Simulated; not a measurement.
# As4Sc2Rb2, a composed functional: a self-consistent calculation at fixed positions

Program: an electronic-structure code (development build), plane waves with its own PAW datasets. The cell is a known structure type with other elements put in, then strained and with its atoms displaced. It was generated, and needn't be a real material.

## Input

Lengths are in Å, energies in eV and positions fractional. Keys for the starting density, mixing and convergence are left out.

```yaml
crystal:
  lattice:
    - [3.52875, 0.000159, -0.011978]
    - [-1.764238, 3.099017, 0.001691]
    - [-0.047107, -0.019518, 13.950247]
  atoms:
    - { symbol: As, position: [0.336924, 0.648156, 0.083055] }
    - { symbol: As, position: [0.674127, 0.323832, 0.583221] }
    - { symbol: As, position: [0.336467, 0.66387, 0.415101] }
    - { symbol: As, position: [0.667665, 0.340753, 0.916534] }
    - { symbol: Sc, position: [0.996523, 0.999463, 0.000887] }
    - { symbol: Sc, position: [0.995597, 0.00694, 0.500762] }
    - { symbol: Rb, position: [0.663965, 0.323215, 0.249266] }
    - { symbol: Rb, position: [0.332099, 0.654637, 0.748777] }
kpoints:
  mp_grid: { grid: [4, 4, 1], shift: [0, 0, 0] }
magnetization:
  spin_polarized: false
scf:
  occupations: { method: fermi_dirac, width: 0.1232 }
hamiltonian:
  pseudopotentials: { kind: paw }
  xc:
    exchange: pbe
    correlation: pbe
    exx: { coeff: 0.34, omega: 0.303 }
basis:
  ecutwfc: 420
```

## Result

The hybrid ran on the mesh above. Its free energy and density were then corrected to a 6×6×2 mesh, by adding the change that a PBE run showed between the two meshes.

- Free energy: -30241.5703 eV per cell, -3780.1963 eV per atom (its zero depends on the PAW datasets)
- Valence electrons: 100
- k-points at the start of the run: 10
- Spin: not polarised

Electrons near each atom are the smooth valence density's integral over a sphere (radii in Å: As 1.40, Sc 1.40, Rb 1.40). The spheres may overlap, only waves up to 11 Å⁻¹ are summed, and the values aren't ionic charges.

| Atom | Electrons |
|---|---|
| As 1 | 14.53 |
| As 2 | 14.54 |
| As 3 | 14.49 |
| As 4 | 14.50 |
| Sc 5 | 10.64 |
| Sc 6 | 10.63 |
| Rb 7 | 7.63 |
| Rb 8 | 7.63 |

Long-wave Fourier components of the smooth valence density, as its integral over the cell times exp(-iG·r), in electrons:

| h k l | d, Å | Re | Im |
|---|---|---|---|
| 0 0 1 | 13.950 | 0.05 | -0.11 |
| 0 0 2 | 6.975 | 31.9 | -0.21 |
| 0 0 3 | 4.650 | 0.44 | -0.01 |
| 0 0 4 | 3.487 | 1.41 | -0.37 |
| 0 1 0 | 3.099 | -12.9 | -1.38 |
| 1 0 0 | 3.067 | -11.7 | 0.76 |
| 1 -1 0 | 3.067 | -10.7 | 2.05 |
| 0 1 -1 | 3.027 | -11.6 | 0.15 |
| 0 1 1 | 3.023 | 8.47 | 0.46 |
| 1 0 -1 | 3.000 | 9.98 | -0.75 |
| 1 -1 -1 | 2.998 | -8.58 | -0.01 |
| 1 -1 1 | 2.992 | 12.4 | -1.24 |
| 1 0 1 | 2.991 | -10.7 | 0.32 |
| 0 1 -2 | 2.835 | 6.92 | -0.25 |

This state isn't known to be the ground state.
